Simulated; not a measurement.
# O6Ga2In2, PBE: a self-consistent calculation at fixed positions

Program: an electronic-structure code (development build), plane waves with its own PAW datasets. The cell is strained, with displaced atoms. It was generated, and needn't be a real material.

## Input

Lengths are in Å, energies in eV and positions fractional. Keys for the starting density, mixing and convergence are left out.

```yaml
crystal:
  lattice:
    - [1.561794, 2.832136, -0.006323]
    - [-1.660474, 2.889109, 0.025485]
    - [-0.115693, 0.040238, 11.634584]
  atoms:
    - { symbol: O, position: [0.370718, 0.332084, 0.091184] }
    - { symbol: O, position: [0.66454, 0.68466, 0.588953] }
    - { symbol: O, position: [0.323952, 0.349792, 0.417698] }
    - { symbol: O, position: [0.659204, 0.667656, 0.925219] }
    - { symbol: O, position: [0.019751, 0.015497, 0.247788] }
    - { symbol: O, position: [0.983833, 0.030782, 0.743697] }
    - { symbol: Ga, position: [0.323412, 0.308246, 0.257833] }
    - { symbol: Ga, position: [0.661784, 0.679322, 0.753692] }
    - { symbol: In, position: [0.994312, 0.98485, 0.982857] }
    - { symbol: In, position: [0.979405, 0.98171, 0.512071] }
kpoints:
  mp_grid: { grid: [6, 6, 2], shift: [0.0, 0.0, 0.0] }
magnetization:
  spin_polarized: false
scf:
  occupations: { method: fermi_dirac }
  lower_state_search: "off"
hamiltonian:
  pseudopotentials: { kind: paw }
  xc: pbe
basis:
  ecutwfc: 420
```

## Result

- Free energy: -22165.5362 eV per cell, -2216.5536 eV per atom (its zero depends on the PAW datasets)
- Energy extrapolated to zero smearing: -22165.5326 eV per cell
- Valence electrons: 88
- k-points at the start of the run: 40
- Spin: not polarised

Electrons near each atom are the smooth valence density's integral over a sphere (radii in Å: O 0.95, Ga 1.40, In 1.40). The spheres may overlap, only waves up to 11 Å⁻¹ are summed, and the values aren't ionic charges.

| Atom | Electrons |
|---|---|
| O 1 | 5.71 |
| O 2 | 5.86 |
| O 3 | 5.78 |
| O 4 | 5.89 |
| O 5 | 5.84 |
| O 6 | 5.82 |
| Ga 7 | 13.50 |
| Ga 8 | 13.26 |
| In 9 | 12.03 |
| In 10 | 11.91 |

Long-wave Fourier components of the smooth valence density, as the integral over the cell of the density times exp(-iG·r), in electrons:

| h k l | d, Å | Re | Im |
|---|---|---|---|
| 0 0 1 | 11.633 | -0.41 | 1.84 |
| 0 0 2 | 5.816 | -1.62 | 0.82 |
| 0 0 3 | 3.878 | 1.44 | 4.75 |
| 0 0 4 | 2.908 | 30.7 | 0.50 |
| 1 1 0 | 2.859 | 4.35 | 0.96 |
| 0 1 0 | 2.849 | 7.55 | 0.43 |
| 1 1 1 | 2.781 | 21.8 | 0.34 |
| 0 1 1 | 2.780 | -23.3 | 1.48 |
| 1 1 -1 | 2.773 | -19.4 | -3.44 |
| 1 0 0 | 2.765 | 4.82 | 1.04 |
| 0 1 -1 | 2.754 | 23.0 | -0.77 |
| 1 0 -1 | 2.699 | 22.0 | -0.21 |
| 1 0 1 | 2.682 | -23.9 | 1.56 |
| 0 1 2 | 2.579 | 7.78 | 2.45 |

This state isn't known to be the ground state.
